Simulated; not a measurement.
# Sn2Pb4, PBEsol: a self-consistent calculation at fixed positions

Program: an electronic-structure code (development build), plane waves with its own PAW datasets. The cell is a known structure type with other elements put in, then strained and with its atoms displaced. It was generated, and needn't be a real material.

## Input

Lengths are in Å, energies in eV and positions fractional. Keys for the starting density, mixing and convergence are left out.

```yaml
crystal:
  lattice:
    - [-0.034297, 4.462631, 4.528518]
    - [4.36732, 0.112391, 4.38183]
    - [4.520209, 4.468833, -0.040498]
  atoms:
    - { symbol: Sn, position: [0.00766, 0.004818, 0.992099] }
    - { symbol: Sn, position: [0.258131, 0.243585, 0.260352] }
    - { symbol: Pb, position: [0.620096, 0.626817, 0.628224] }
    - { symbol: Pb, position: [0.121925, 0.619485, 0.629996] }
    - { symbol: Pb, position: [0.629892, 0.619689, 0.129352] }
    - { symbol: Pb, position: [0.620232, 0.127017, 0.619554] }
kpoints:
  mp_grid: { grid: [4, 4, 4], shift: [0.0, 0.5, 0.5] }
magnetization:
  spin_polarized: false
scf:
  occupations: { method: fermi_dirac }
  lower_state_search: "off"
hamiltonian:
  pseudopotentials: { kind: paw }
  xc: pbesol
basis:
  ecutwfc: 420
```

## Result

- Free energy: -58918.0354 eV per cell, -9819.6726 eV per atom (its zero depends on the PAW datasets)
- Energy extrapolated to zero smearing: -58917.9863 eV per cell
- Valence electrons: 84
- k-points at the start of the run: 32
- Spin: not polarised

Electrons near each atom are the smooth valence density's integral over a sphere (radii in Å: Sn 1.40, Pb 1.40). The spheres may overlap, only waves up to 11 Å⁻¹ are summed, and the values aren't ionic charges.

| Atom | Electrons |
|---|---|
| Sn 1 | 12.01 |
| Sn 2 | 12.01 |
| Pb 3 | 12.07 |
| Pb 4 | 12.06 |
| Pb 5 | 12.05 |
| Pb 6 | 12.09 |

Long-wave Fourier components of the smooth valence density, as its integral over the cell times exp(-iG·r), in electrons:

| h k l | d, Å | Re | Im |
|---|---|---|---|
| 0 0 1 | 5.211 | -5.11 | 4.79 |
| 1 0 0 | 5.201 | -4.94 | 3.66 |
| 1 1 1 | 5.151 | -3.00 | -4.99 |
| 0 1 0 | 4.978 | -4.25 | 3.31 |
| 1 1 0 | 4.471 | -0.53 | -0.73 |
| 0 1 1 | 4.457 | -0.57 | 0.47 |
| 1 0 1 | 4.407 | 1.53 | 1.23 |
| 1 0 -1 | 3.226 | 17.1 | -0.72 |
| 2 1 1 | 3.179 | 16.8 | -2.09 |
| 1 1 2 | 3.178 | 16.9 | 0.17 |
| 0 1 -1 | 3.101 | 16.5 | 0.68 |
| 1 2 1 | 3.092 | 16.5 | -0.48 |
| 1 -1 0 | 3.092 | 16.5 | -1.28 |
| 2 1 0 | 2.736 | 17.1 | 16.2 |

This state isn't known to be the ground state.
